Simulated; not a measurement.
# N2C5H6, PBE: a self-consistent calculation at fixed positions

Program: an electronic-structure code (development build), plane waves with its own PAW datasets. The system is an isolated atom, molecule or cluster in a periodic box.

## Input

Lengths are in Å, energies in eV and positions fractional. Keys for the starting density, mixing and convergence are left out.

```yaml
crystal:
  lattice:
    - [15.794615, 0.0, 0.0]
    - [0.0, 15.299608, 0.0]
    - [0.0, 0.0, 12.814027]
  atoms:
    - { symbol: "N", position: [0.487534355, 0.625682028, 0.553827903] }
    - { symbol: C, position: [0.576996742, 0.602628344, 0.568817243] }
    - { symbol: C, position: [0.60437945, 0.514877445, 0.557990365] }
    - { symbol: C, position: [0.536343334, 0.447706732, 0.533853838] }
    - { symbol: C, position: [0.454379131, 0.483643052, 0.515804338] }
    - { symbol: "N", position: [0.437939287, 0.565119254, 0.52640031] }
    - { symbol: C, position: [0.387730776, 0.415560717, 0.483868364] }
    - { symbol: H, position: [0.620248156, 0.654400815, 0.587363766] }
    - { symbol: H, position: [0.665231984, 0.497823227, 0.575788114] }
    - { symbol: H, position: [0.55832697, 0.384816008, 0.523525371] }
    - { symbol: H, position: [0.357107956, 0.434205586, 0.412636234] }
    - { symbol: H, position: [0.418062766, 0.345599185, 0.472613021] }
    - { symbol: H, position: [0.334768016, 0.410746682, 0.549067466] }
kpoints:
  mp_grid: { grid: [1, 1, 1], shift: [0.0, 0.0, 0.0] }
magnetization:
  spin_polarized: false
scf:
  occupations: { method: fermi_dirac }
  lower_state_search: "off"
hamiltonian:
  pseudopotentials: { kind: paw }
  xc: pbe
basis:
  ecutwfc: 420
```

## Result

- Free energy: -2115.8372 eV per cell, -162.7567 eV per atom (its zero depends on the PAW datasets)
- Energy extrapolated to zero smearing: -2115.8371 eV per cell
- Valence electrons: 36
- k-points at the start of the run: 1
- Spin: not polarised

Electrons near each atom are the smooth valence density's integral over a sphere (radii in Å: N 1.02, C 1.06, H 0.66). The spheres may overlap, only waves up to 11 Å⁻¹ are summed, and the values aren't ionic charges.

| Atom | Electrons |
|---|---|
| N 1 | 5.44 |
| C 2 | 4.52 |
| C 3 | 4.51 |
| C 4 | 4.49 |
| C 5 | 4.95 |
| N 6 | 5.77 |
| C 7 | 4.45 |
| H 8 | 0.89 |
| H 9 | 0.96 |
| H 10 | 0.94 |
| H 11 | 0.89 |
| H 12 | 0.77 |
| H 13 | 0.76 |

Long-wave Fourier components of the smooth valence density, as its integral over the cell times exp(-iG·r), in electrons:

| h k l | d, Å | Re | Im |
|---|---|---|---|
| 1 0 0 | 15.795 | -30.7 | -1.20 |
| 0 1 0 | 15.300 | -30.5 | 3.14 |
| 0 0 1 | 12.814 | -33.4 | 6.96 |
| 1 1 0 | 10.989 | 23.2 | -2.53 |
| 1 -1 0 | 10.989 | 28.7 | 4.32 |
| 1 0 1 | 9.951 | 26.2 | -4.60 |
| 1 0 -1 | 9.951 | 31.0 | 7.58 |
| 0 1 1 | 9.824 | 25.4 | -8.40 |
| 0 1 -1 | 9.824 | 31.3 | 3.14 |
| 1 1 1 | 8.342 | -17.2 | 6.56 |
| 1 1 -1 | 8.342 | -26.4 | -2.98 |
| 1 -1 1 | 8.342 | -27.1 | 1.19 |
| 1 -1 -1 | 8.342 | -26.1 | -9.34 |
| 2 0 0 | 7.897 | 18.2 | 1.81 |

This state isn't known to be the ground state.
